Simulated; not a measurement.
# ReTmO6Ba2, PBE +U: a self-consistent calculation at fixed positions

Program: an electronic-structure code (development build), plane waves with its own PAW datasets. The cell matches entry 1534226 of the Crystallography Open Database, at 1.041 times its volume per atom.

## Input

Lengths are in Å, energies in eV and positions fractional. Keys for the starting density, mixing and convergence are left out.

```yaml
crystal:
  lattice:
    - [0.0, 4.227043, 4.227043]
    - [4.227043, 0.0, 4.227043]
    - [4.227043, 4.227043, 0.0]
  atoms:
    - { symbol: Re, position: [0.0, 0.0, 0.0], spin: 2.0 }
    - { symbol: Tm, position: [0.5, 0.5, 0.5], spin: 2.0 }
    - { symbol: O, position: [0.75, 0.25, 0.25] }
    - { symbol: O, position: [0.25, 0.75, 0.25] }
    - { symbol: O, position: [0.25, 0.75, 0.75] }
    - { symbol: O, position: [0.75, 0.25, 0.75] }
    - { symbol: O, position: [0.25, 0.25, 0.75] }
    - { symbol: O, position: [0.75, 0.75, 0.25] }
    - { symbol: Ba, position: [0.25, 0.25, 0.25] }
    - { symbol: Ba, position: [0.75, 0.75, 0.75] }
kpoints:
  mp_grid: { grid: [4, 4, 4], shift: [0.0, 0.0, 0.0] }
magnetization:
  spin_polarized: true
scf:
  occupations: { method: gaussian, width: 0.0184 }
hamiltonian:
  pseudopotentials: { kind: paw }
  xc: pbe
  hubbard:
    projectors: atomic
    sites:
      - { species: Re, l: d, u_eff: 0.9 }
      - { species: Tm, l: f, u_eff: 4.74 }
    double_counting: amf
basis:
  ecutwfc: 420
```

## Result

- Free energy: -39095.7374 eV per cell, -3909.5737 eV per atom (its zero depends on the PAW datasets)
- Energy extrapolated to zero smearing: -39095.7369 eV per cell
- Valence electrons: 94
- k-points at the start of the run: 36 (the crystal's symmetry wasn't imposed)
- Spin: collinear
- Total spin moment of the cell: about 2.0 μB

Electrons near each atom are the smooth valence density's integral over a sphere (radii in Å: Re 1.40, Tm 1.40, O 0.95, Ba 1.40). The spheres may overlap, only waves up to 11 Å⁻¹ are summed, and the values aren't ionic charges. The spin moments are the program's own, from other spheres that don't overlap.

| Atom | Electrons | Spin moment, μB |
|---|---|---|
| Re 1 | 13.47 | 1.04 |
| Tm 2 | 21.44 | 0.01 |
| O 3 | 5.66 | 0.04 |
| O 4 | 5.66 | 0.04 |
| O 5 | 5.66 | 0.04 |
| O 6 | 5.66 | 0.04 |
| O 7 | 5.66 | 0.04 |
| O 8 | 5.66 | 0.04 |
| Ba 9 | 7.37 | 0.01 |
| Ba 10 | 7.37 | 0.01 |

Long-wave Fourier components of the smooth valence density, as its integral over the cell times exp(-iG·r), in electrons:

| h k l | d, Å | Re | Im |
|---|---|---|---|
| 0 0 1 | 4.881 | -7.85 | 0.00 |
| 0 1 0 | 4.881 | -7.85 | 0.00 |
| 1 0 0 | 4.881 | -7.85 | 0.00 |
| 1 1 1 | 4.881 | -7.85 | 0.00 |
| 0 1 1 | 4.227 | 28.4 | 0.00 |
| 1 0 1 | 4.227 | 28.4 | 0.00 |
| 1 1 0 | 4.227 | 28.4 | 0.00 |
| 1 2 1 | 2.989 | 21.3 | 0.00 |
| 2 1 1 | 2.989 | 21.3 | 0.00 |
| 0 1 -1 | 2.989 | 21.3 | 0.00 |
| 1 0 -1 | 2.989 | 21.3 | 0.00 |
| 1 1 2 | 2.989 | 21.3 | 0.00 |
| 1 -1 0 | 2.989 | 21.3 | 0.00 |
| 0 1 2 | 2.549 | -7.43 | 0.00 |

This state isn't known to be the ground state. An open f shell has many self-consistent states, and a run often ends in a higher one.
